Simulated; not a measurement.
# ScIr3Si2, a composed functional: a self-consistent calculation at fixed positions

Program: an electronic-structure code (development build), plane waves with its own PAW datasets. The cell is a known structure type with other elements put in, then strained and with its atoms displaced. It was generated, and needn't be a real material.

## Input

Lengths are in Å, energies in eV and positions fractional. Keys for the starting density, mixing and convergence are left out.

```yaml
crystal:
  lattice:
    - [5.504458, 0.054308, -0.038317]
    - [-2.705196, 4.806451, 0.007987]
    - [-0.023332, -0.007855, 3.405692]
  atoms:
    - { symbol: Sc, position: [0.005017, 0.025757, 0.009616] }
    - { symbol: Ir, position: [0.485552, 0.989621, 0.480456] }
    - { symbol: Ir, position: [0.517342, 0.493317, 0.524165] }
    - { symbol: Ir, position: [0.979705, 0.506644, 0.496271] }
    - { symbol: Si, position: [0.352265, 0.667544, 0.031375] }
    - { symbol: Si, position: [0.681306, 0.322212, 0.960625] }
kpoints:
  mp_grid: { grid: [2, 2, 3], shift: [0, 0, 0] }
magnetization:
  spin_polarized: false
scf:
  occupations: { method: fermi_dirac }
hamiltonian:
  pseudopotentials: { kind: paw }
  xc:
    exchange: pbe
    correlation: pbe
    exx: { coeff: 0.34, omega: 0.297 }
basis:
  ecutwfc: 420
```

## Result

The hybrid ran on the mesh above. Its free energy and density were then corrected to a 4×4×5 mesh, by adding the change that a PBE run showed between the two meshes.

- Free energy: -39225.9511 eV per cell, -6537.6585 eV per atom (its zero depends on the PAW datasets)
- Valence electrons: 70
- k-points at the start of the run: 8
- Spin: not polarised

Electrons near each atom are the smooth valence density's integral over a sphere (radii in Å: Sc 1.40, Ir 1.40, Si 1.40). The spheres may overlap, only waves up to 11 Å⁻¹ are summed, and the values aren't ionic charges.

| Atom | Electrons |
|---|---|
| Sc 1 | 9.18 |
| Ir 2 | 16.56 |
| Ir 3 | 16.62 |
| Ir 4 | 16.56 |
| Si 5 | 4.49 |
| Si 6 | 5.01 |

Long-wave Fourier components of the smooth valence density, as its integral over the cell times exp(-iG·r), in electrons:

| h k l | d, Å | Re | Im |
|---|---|---|---|
| 0 1 0 | 4.833 | -7.68 | -0.55 |
| 1 0 0 | 4.823 | -7.74 | 2.00 |
| 1 -1 0 | 4.743 | -7.72 | -3.29 |
| 0 0 1 | 3.405 | -23.7 | -0.27 |
| 1 1 0 | 2.804 | -1.97 | -4.21 |
| 1 0 -1 | 2.801 | 14.6 | -0.62 |
| 0 1 -1 | 2.790 | 13.6 | 1.19 |
| 1 -1 -1 | 2.779 | 13.5 | 1.66 |
| 0 1 1 | 2.778 | 14.5 | -4.28 |
| 1 0 1 | 2.763 | 13.2 | -2.25 |
| 1 -2 0 | 2.757 | -2.27 | 5.40 |
| 1 -1 1 | 2.754 | 14.4 | 6.30 |
| 2 -1 0 | 2.752 | -1.36 | 0.83 |
| 0 2 0 | 2.416 | 27.3 | -0.49 |

This state isn't known to be the ground state.
